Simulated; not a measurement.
# F6MnRb2Na, r2SCAN: a self-consistent calculation at fixed positions

Program: an electronic-structure code (development build), plane waves with its own PAW datasets. The cell is strained, with displaced atoms. It was generated, and needn't be a real material.

## Input

Lengths are in Å, energies in eV and positions fractional. Keys for the starting density, mixing and convergence are left out.

```yaml
crystal:
  lattice:
    - [-0.007172, 5.947603, -0.015372]
    - [5.960713, -0.007172, 0.013695]
    - [2.966745, 2.981469, -4.363083]
  atoms:
    - { symbol: F, position: [0.264345, 0.261117, 0.51715] }
    - { symbol: F, position: [0.759903, 0.784641, 0.466922] }
    - { symbol: Mn, position: [0.994454, 0.978635, 0.007659] }
    - { symbol: Rb, position: [0.774457, 0.239885, 0.488288] }
    - { symbol: Rb, position: [0.299674, 0.780509, 0.446464] }
    - { symbol: F, position: [0.189185, 0.202691, 0.010245] }
    - { symbol: F, position: [0.215394, 0.766054, 0.031971] }
    - { symbol: F, position: [0.773379, 0.766731, 0.017796] }
    - { symbol: F, position: [0.762427, 0.218127, 0.969495] }
    - { symbol: Na, position: [0.505641, 0.491627, 0.011134] }
kpoints:
  mp_grid: { grid: [4, 4, 4], shift: [0.5, 0.5, 0.5] }
magnetization:
  spin_polarized: false
scf:
  occupations: { method: gaussian, width: 0.1831 }
  lower_state_search: "off"
hamiltonian:
  pseudopotentials: { kind: paw }
  xc: r2scan
basis:
  ecutwfc: 500
```

## Result

- Free energy: -16816.8209 eV per cell, -1681.6821 eV per atom (its zero depends on the PAW datasets)
- Energy extrapolated to zero smearing: -16816.7004 eV per cell
- Valence electrons: 84
- k-points at the start of the run: 32
- Spin: not polarised

Electrons near each atom are the smooth valence density's integral over a sphere (radii in Å: F 0.96, Mn 1.40, Rb 1.40, Na 1.40). The spheres may overlap, only waves up to 11 Å⁻¹ are summed, and the values aren't ionic charges.

| Atom | Electrons |
|---|---|
| F 1 | 6.71 |
| F 2 | 6.72 |
| Mn 3 | 15.70 |
| Rb 4 | 7.47 |
| Rb 5 | 7.48 |
| F 6 | 6.77 |
| F 7 | 6.76 |
| F 8 | 6.78 |
| F 9 | 6.74 |
| Na 10 | 8.36 |

Long-wave Fourier components of the smooth valence density, as the integral over the cell of the density times exp(-iG·r), in electrons:

| h k l | d, Å | Re | Im |
|---|---|---|---|
| 0 1 0 | 4.932 | 11.9 | 1.31 |
| 1 0 1 | 4.926 | 9.48 | 0.73 |
| 0 1 1 | 4.911 | 13.3 | 1.31 |
| 1 0 0 | 4.902 | 8.92 | 1.51 |
| 0 0 1 | 4.362 | 20.4 | -5.33 |
| 1 -1 0 | 4.215 | 20.8 | 1.00 |
| 1 1 1 | 4.205 | 21.4 | 0.00 |
| 1 -1 1 | 3.042 | 14.3 | -4.47 |
| 1 1 2 | 3.028 | 15.1 | 2.94 |
| 1 1 0 | 3.027 | 15.2 | 1.09 |
| 1 -1 -1 | 3.021 | 14.8 | -2.93 |
| 0 2 1 | 2.980 | 15.9 | -1.48 |
| 2 0 1 | 2.974 | 15.4 | -6.82 |
| 0 1 -1 | 2.618 | 0.31 | 2.16 |

This state isn't known to be the ground state. Spin polarisation was switched off, and a magnetic state may lie much lower.
